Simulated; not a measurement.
# W4F4, PBE with spin-orbit coupling: a self-consistent calculation at fixed positions

Program: an electronic-structure code (development build), plane waves with its own PAW datasets. The cell is a known structure type with other elements put in, at an estimated volume. It was generated, and needn't be a real material.

## Input

Lengths are in Å, energies in eV and positions fractional. Keys for the starting density, mixing and convergence are left out.

```yaml
crystal:
  lattice:
    - [1.59319332, 2.75949455, 0.0]
    - [-1.59319332, 2.75949455, 5.18485055]
    - [3.18638663, 0.0, 5.18485055]
  atoms:
    - { symbol: W, position: [0.0, 0.6667, 0.3333], spin: 1, spin_axis: [0.52359, 0.0, 0.85197] }
    - { symbol: W, position: [0.5, 0.1667, 0.8333], spin: 1, spin_axis: [0.52359, 0.0, 0.85197] }
    - { symbol: W, position: [0.24995, 0.08335, 0.41665], spin: 1, spin_axis: [0.52359, 0.0, 0.85197] }
    - { symbol: W, position: [0.74995, 0.58335, 0.91665], spin: 1, spin_axis: [0.52359, 0.0, 0.85197] }
    - { symbol: F, position: [0.3125, 0.3542, 0.0208] }
    - { symbol: F, position: [0.8125, 0.8542, 0.5208] }
    - { symbol: F, position: [0.06245, 0.27085, 0.60415] }
    - { symbol: F, position: [0.56245, 0.77085, 0.10415] }
kpoints:
  mp_grid: { grid: [6, 4, 4], shift: [0.5, 0.0, 0.0] }
magnetization:
  noncollinear: true
  spin_orbit: true
scf:
  occupations: { method: fermi_dirac }
hamiltonian:
  pseudopotentials: { kind: paw_fr }
  xc: pbe
basis:
  ecutwfc: 420
```

## Result

- Free energy: -44848.9710 eV per cell, -5606.1214 eV per atom (its zero depends on the PAW datasets)
- Energy extrapolated to zero smearing: -44848.9222 eV per cell
- Valence electrons: 84
- k-points at the start of the run: 96
- Spin: spinor wavefunctions, with every site's spin moment under 0.01 μB

Electrons near each atom are the smooth valence density's integral over a sphere (radii in Å: W 1.40, F 0.96). The spheres may overlap, only waves up to 11 Å⁻¹ are summed, and the values aren't ionic charges.

| Atom | Electrons |
|---|---|
| W 1 | 13.05 |
| W 2 | 13.05 |
| W 3 | 13.05 |
| W 4 | 13.05 |
| F 5 | 7.07 |
| F 6 | 7.07 |
| F 7 | 7.07 |
| F 8 | 7.07 |

Long-wave Fourier components of the smooth valence density, as its integral over the cell times exp(-iG·r), in electrons:

| h k l | d, Å | Re | Im |
|---|---|---|---|
| 1 1 0 | 2.760 | -23.0 | 0.00 |
| 1 0 1 | 2.760 | -23.0 | -0.01 |
| 0 1 -1 | 2.760 | -23.0 | 0.01 |
| 0 2 2 | 2.592 | 24.4 | 18.9 |
| 1 0 -1 | 2.436 | -11.2 | 7.86 |
| 1 2 1 | 2.436 | 11.2 | 7.86 |
| 1 -1 0 | 2.436 | 11.2 | -7.86 |
| 0 2 0 | 2.436 | -11.2 | -7.86 |
| 1 1 2 | 2.436 | -11.2 | -7.86 |
| 0 0 2 | 2.436 | 11.2 | 7.86 |
| 1 3 2 | 1.889 | -6.97 | -7.43 |
| 1 -1 -2 | 1.889 | -6.97 | 7.43 |
| 1 -2 -1 | 1.889 | -6.98 | 7.43 |
| 0 3 1 | 1.889 | -6.98 | -7.44 |

This state isn't known to be the ground state.
